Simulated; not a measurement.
# Mn2S4Cs4, PBE: a self-consistent calculation at fixed positions

Program: an electronic-structure code (development build), plane waves with its own PAW datasets. The cell is strained, with displaced atoms. It was generated, and needn't be a real material.

## Input

Lengths are in Å, energies in eV and positions fractional. Keys for the starting density, mixing and convergence are left out.

```yaml
crystal:
  lattice:
    - [-0.00036, -0.030293, 6.408217]
    - [7.662444, 0.019245, -0.000426]
    - [3.848876, 6.952022, -3.236865]
  atoms:
    - { symbol: Mn, position: [0.248437, 0.999022, 0.007401] }
    - { symbol: Mn, position: [0.729879, 0.000673, 0.009694] }
    - { symbol: S, position: [0.903098, 0.283439, 0.809538] }
    - { symbol: S, position: [0.098512, 0.726181, 0.181755] }
    - { symbol: S, position: [0.601136, 0.07483, 0.204376] }
    - { symbol: S, position: [0.424842, 0.895436, 0.838199] }
    - { symbol: Cs, position: [0.15269, 0.158453, 0.313804] }
    - { symbol: Cs, position: [0.85261, 0.810597, 0.712401] }
    - { symbol: Cs, position: [0.341975, 0.501961, 0.700792] }
    - { symbol: Cs, position: [0.667212, 0.503571, 0.302986] }
kpoints:
  mp_grid: { grid: [3, 3, 3], shift: [0.0, 0.0, 0.0] }
magnetization:
  spin_polarized: false
scf:
  occupations: { method: fermi_dirac }
  lower_state_search: "off"
hamiltonian:
  pseudopotentials: { kind: paw }
  xc: pbe
basis:
  ecutwfc: 420
```

## Result

- Free energy: -34094.2716 eV per cell, -3409.4272 eV per atom (its zero depends on the PAW datasets)
- Energy extrapolated to zero smearing: -34094.0292 eV per cell
- Valence electrons: 90
- k-points at the start of the run: 14
- Spin: not polarised

Electrons near each atom are the smooth valence density's integral over a sphere (radii in Å: Mn 1.40, S 1.32, Cs 1.40). The spheres may overlap, only waves up to 11 Å⁻¹ are summed, and the values aren't ionic charges.

| Atom | Electrons |
|---|---|
| Mn 1 | 14.19 |
| Mn 2 | 14.22 |
| S 3 | 5.21 |
| S 4 | 5.24 |
| S 5 | 5.27 |
| S 6 | 5.28 |
| Cs 7 | 6.69 |
| Cs 8 | 6.70 |
| Cs 9 | 6.69 |
| Cs 10 | 6.70 |

Long-wave Fourier components of the smooth valence density, as its integral over the cell times exp(-iG·r), in electrons:

| h k l | d, Å | Re | Im |
|---|---|---|---|
| 0 0 1 | 6.927 | 27.3 | -1.52 |
| 0 1 1 | 6.720 | 25.6 | -1.75 |
| 0 1 0 | 6.691 | 27.0 | 1.77 |
| 1 0 -1 | 5.837 | -2.28 | -0.32 |
| 1 0 0 | 5.795 | -1.00 | 0.65 |
| 1 -1 -1 | 4.916 | 0.07 | 0.11 |
| 1 1 0 | 4.915 | -0.72 | -0.98 |
| 1 -1 -2 | 4.029 | -4.06 | -0.48 |
| 1 1 -1 | 4.016 | 0.74 | 0.33 |
| 1 1 1 | 4.001 | -4.00 | -0.16 |
| 1 -1 0 | 3.989 | -0.76 | -0.02 |
| 0 1 2 | 3.964 | 31.4 | -1.49 |
| 0 1 -1 | 3.946 | 31.5 | 4.31 |
| 0 2 1 | 3.831 | 5.16 | -1.74 |

This state isn't known to be the ground state.
